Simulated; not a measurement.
# Cr, PBE: a self-consistent calculation at fixed positions

Program: an electronic-structure code (development build), plane waves with its own PAW datasets. The system is an isolated atom, molecule or cluster in a periodic box.

## Input

Lengths are in Å, energies in eV and positions fractional. Keys for the starting density, mixing and convergence are left out.

```yaml
crystal:
  lattice:
    - [6.343389, 0.0, 0.0]
    - [0.0, 9.184666, 0.0]
    - [0.0, 0.0, 6.50821]
  atoms:
    - { symbol: Cr, position: [0.034667, 0.468323, 0.122155] }
kpoints:
  mp_grid: { grid: [1, 1, 1], shift: [0.0, 0.0, 0.0] }
magnetization:
  spin_polarized: false
scf:
  occupations: { method: fermi_dirac }
  lower_state_search: "off"
hamiltonian:
  pseudopotentials: { kind: paw }
  xc: pbe
basis:
  ecutwfc: 420
```

## Result

- Free energy: -3369.6001 eV per cell, -3369.6001 eV per atom (its zero depends on the PAW datasets)
- Energy extrapolated to zero smearing: -3369.2035 eV per cell
- Valence electrons: 14
- k-points at the start of the run: 1
- Spin: not polarised

Electrons near each atom are the smooth valence density's integral over a sphere (radii in Å: Cr 1.40). The spheres may overlap, only waves up to 11 Å⁻¹ are summed, and the values aren't ionic charges.

| Atom | Electrons |
|---|---|
| Cr 1 | 12.53 |

Long-wave Fourier components of the smooth valence density, as its integral over the cell times exp(-iG·r), in electrons:

| h k l | d, Å | Re | Im |
|---|---|---|---|
| 0 1 0 | 9.185 | -12.9 | -2.61 |
| 0 0 1 | 6.508 | 8.95 | -8.64 |
| 1 0 0 | 6.343 | 12.1 | -2.67 |
| 0 1 1 | 5.310 | -10.0 | 6.39 |
| 0 1 -1 | 5.310 | -6.75 | -9.78 |
| 1 1 0 | 5.220 | -11.8 | 0.22 |
| 1 -1 0 | 5.220 | -10.8 | 4.78 |
| 0 2 0 | 4.592 | 10.5 | 4.43 |
| 1 0 1 | 4.543 | 6.23 | -9.40 |
| 1 0 -1 | 4.543 | 9.61 | 5.89 |
| 1 1 1 | 4.072 | -7.66 | 7.67 |
| 1 1 -1 | 4.072 | -7.95 | -7.38 |
| 1 -1 1 | 4.072 | -4.09 | 10.0 |
| 1 -1 -1 | 4.072 | -10.2 | -3.73 |

This state isn't known to be the ground state.
